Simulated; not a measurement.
# Ba2BiSbO5F, PBE: a self-consistent calculation at fixed positions

Program: an electronic-structure code (development build), plane waves with its own PAW datasets. The cell is a crystal's, with a point defect. It was generated, and needn't be a real material.

## Input

Lengths are in Å, energies in eV and positions fractional. Keys for the starting density, mixing and convergence are left out.

```yaml
crystal:
  lattice:
    - [0.078469, 5.819738, 0.009903]
    - [3.020685, -2.863524, 4.294625]
    - [3.077147, 2.942634, -4.255931]
  atoms:
    - { symbol: Ba, position: [0.266927, 0.697959, 0.169647] }
    - { symbol: Ba, position: [0.774291, 0.281506, 0.73676] }
    - { symbol: Bi, position: [0.016236, 0.029163, 0.02098] }
    - { symbol: Sb, position: [0.479521, 0.446177, 0.474807] }
    - { symbol: O, position: [0.277605, 0.304976, 0.802096] }
    - { symbol: O, position: [0.7476, 0.714481, 0.236918] }
    - { symbol: O, position: [0.224304, 0.24218, 0.286868] }
    - { symbol: O, position: [0.302052, 0.720952, 0.70965] }
    - { symbol: O, position: [0.779531, 0.750194, 0.693847] }
    - { symbol: F, position: [0.678515, 0.211935, 0.28072] }
kpoints:
  mp_grid: { grid: [4, 4, 4], shift: [0.0, 0.0, 0.5] }
magnetization:
  spin_polarized: false
scf:
  occupations: { method: fermi_dirac }
  lower_state_search: "off"
hamiltonian:
  pseudopotentials: { kind: paw }
  xc: pbe
total_charge: 1
basis:
  ecutwfc: 420
```

## Result

- Free energy: -34438.7475 eV per cell, -3443.8748 eV per atom (its zero depends on the PAW datasets)
- Energy extrapolated to zero smearing: -34438.7471 eV per cell
- Valence electrons: 86
- k-points at the start of the run: 32
- Spin: not polarised

Electrons near each atom are the smooth valence density's integral over a sphere (radii in Å: Ba 1.40, Bi 1.40, Sb 1.40, O 0.95, F 0.96). The spheres may overlap, only waves up to 11 Å⁻¹ are summed, and the values aren't ionic charges.

| Atom | Electrons |
|---|---|
| Ba 1 | 7.43 |
| Ba 2 | 7.35 |
| Bi 3 | 12.89 |
| Sb 4 | 14.00 |
| O 5 | 5.75 |
| O 6 | 5.59 |
| O 7 | 5.81 |
| O 8 | 5.68 |
| O 9 | 5.54 |
| F 10 | 6.86 |

Long-wave Fourier components of the smooth valence density, as its integral over the cell times exp(-iG·r), in electrons:

| h k l | d, Å | Re | Im |
|---|---|---|---|
| 0 1 0 | 4.987 | -5.61 | -6.29 |
| 0 0 1 | 4.945 | -1.38 | -3.75 |
| 1 0 0 | 4.819 | -3.71 | -2.02 |
| 1 -1 1 | 4.805 | -2.96 | 1.02 |
| 0 1 -1 | 4.280 | 20.5 | 5.13 |
| 1 0 1 | 4.266 | 20.4 | -2.48 |
| 1 -1 0 | 4.154 | 20.6 | 1.41 |
| 0 1 1 | 3.048 | 10.7 | -0.51 |
| 1 1 0 | 3.034 | 13.5 | 5.22 |
| 1 -1 2 | 3.009 | 15.8 | 2.80 |
| 1 -2 1 | 2.987 | 13.1 | 1.83 |
| 1 0 -1 | 2.975 | 13.5 | -4.46 |
| 2 -1 1 | 2.909 | 13.7 | -2.64 |
| 1 1 1 | 2.608 | 0.50 | -5.91 |

This state isn't known to be the ground state.
